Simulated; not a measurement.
# I4Nb4Se4, PBE: a self-consistent calculation at fixed positions

Program: an electronic-structure code (development build), plane waves with its own PAW datasets. The cell is strained, with displaced atoms. It was generated, and needn't be a real material.

## Input

Lengths are in Å, energies in eV and positions fractional. Keys for the starting density, mixing and convergence are left out.

```yaml
crystal:
  lattice:
    - [0.165576, 5.604953, 5.387817]
    - [5.515797, 0.161704, 5.391689]
    - [5.627325, 5.720354, 0.050176]
  atoms:
    - { symbol: I, position: [0.16829, 0.119739, 0.11593] }
    - { symbol: I, position: [0.60892, 0.126481, 0.132096] }
    - { symbol: I, position: [0.129799, 0.133247, 0.626063] }
    - { symbol: I, position: [0.12444, 0.637415, 0.133261] }
    - { symbol: Nb, position: [0.425408, 0.389182, 0.412751] }
    - { symbol: Nb, position: [0.797127, 0.401751, 0.387865] }
    - { symbol: Nb, position: [0.40047, 0.403712, 0.808553] }
    - { symbol: Nb, position: [0.423109, 0.778747, 0.408774] }
    - { symbol: Se, position: [0.599546, 0.621039, 0.646784] }
    - { symbol: Se, position: [0.103304, 0.659616, 0.61303] }
    - { symbol: Se, position: [0.622746, 0.63351, 0.105265] }
    - { symbol: Se, position: [0.652947, 0.099537, 0.631117] }
kpoints:
  mp_grid: { grid: [3, 3, 3], shift: [0.5, 0.0, 0.5] }
magnetization:
  spin_polarized: true
scf:
  occupations: { method: fermi_dirac }
hamiltonian:
  pseudopotentials: { kind: paw }
  xc: pbe
basis:
  ecutwfc: 420
```

## Result

- Free energy: -70144.7247 eV per cell, -5845.3937 eV per atom (its zero depends on the PAW datasets)
- Energy extrapolated to zero smearing: -70144.5962 eV per cell
- Valence electrons: 184
- k-points at the start of the run: 14
- Spin: collinear, with every site's spin moment under 0.01 μB

Electrons near each atom are the smooth valence density's integral over a sphere (radii in Å: I 1.40, Nb 1.40, Se 1.40). The spheres may overlap, only waves up to 11 Å⁻¹ are summed, and the values aren't ionic charges.

| Atom | Electrons |
|---|---|
| I 1 | 15.15 |
| I 2 | 15.12 |
| I 3 | 15.09 |
| I 4 | 15.09 |
| Nb 5 | 11.37 |
| Nb 6 | 11.35 |
| Nb 7 | 11.44 |
| Nb 8 | 11.52 |
| Se 9 | 15.44 |
| Se 10 | 15.08 |
| Se 11 | 15.19 |
| Se 12 | 15.18 |

Long-wave Fourier components of the smooth valence density, as its integral over the cell times exp(-iG·r), in electrons:

| h k l | d, Å | Re | Im |
|---|---|---|---|
| 1 1 1 | 6.465 | -24.6 | 10.0 |
| 0 0 1 | 6.386 | -20.6 | -7.10 |
| 0 1 0 | 6.222 | -19.1 | -4.70 |
| 1 0 0 | 6.215 | -27.4 | -8.97 |
| 1 0 1 | 5.576 | 6.08 | -1.47 |
| 0 1 1 | 5.484 | 9.43 | 0.29 |
| 1 1 0 | 5.364 | 12.6 | 0.06 |
| 1 1 2 | 4.011 | 4.39 | 1.68 |
| 2 1 1 | 3.882 | 7.06 | -6.48 |
| 1 2 1 | 3.853 | 4.28 | -1.62 |
| 0 1 -1 | 3.850 | 3.87 | -1.77 |
| 1 0 -1 | 3.816 | 1.71 | -3.57 |
| 1 -1 0 | 3.816 | 5.84 | -3.64 |
| 2 1 2 | 3.403 | 13.5 | 15.5 |

This state isn't known to be the ground state.
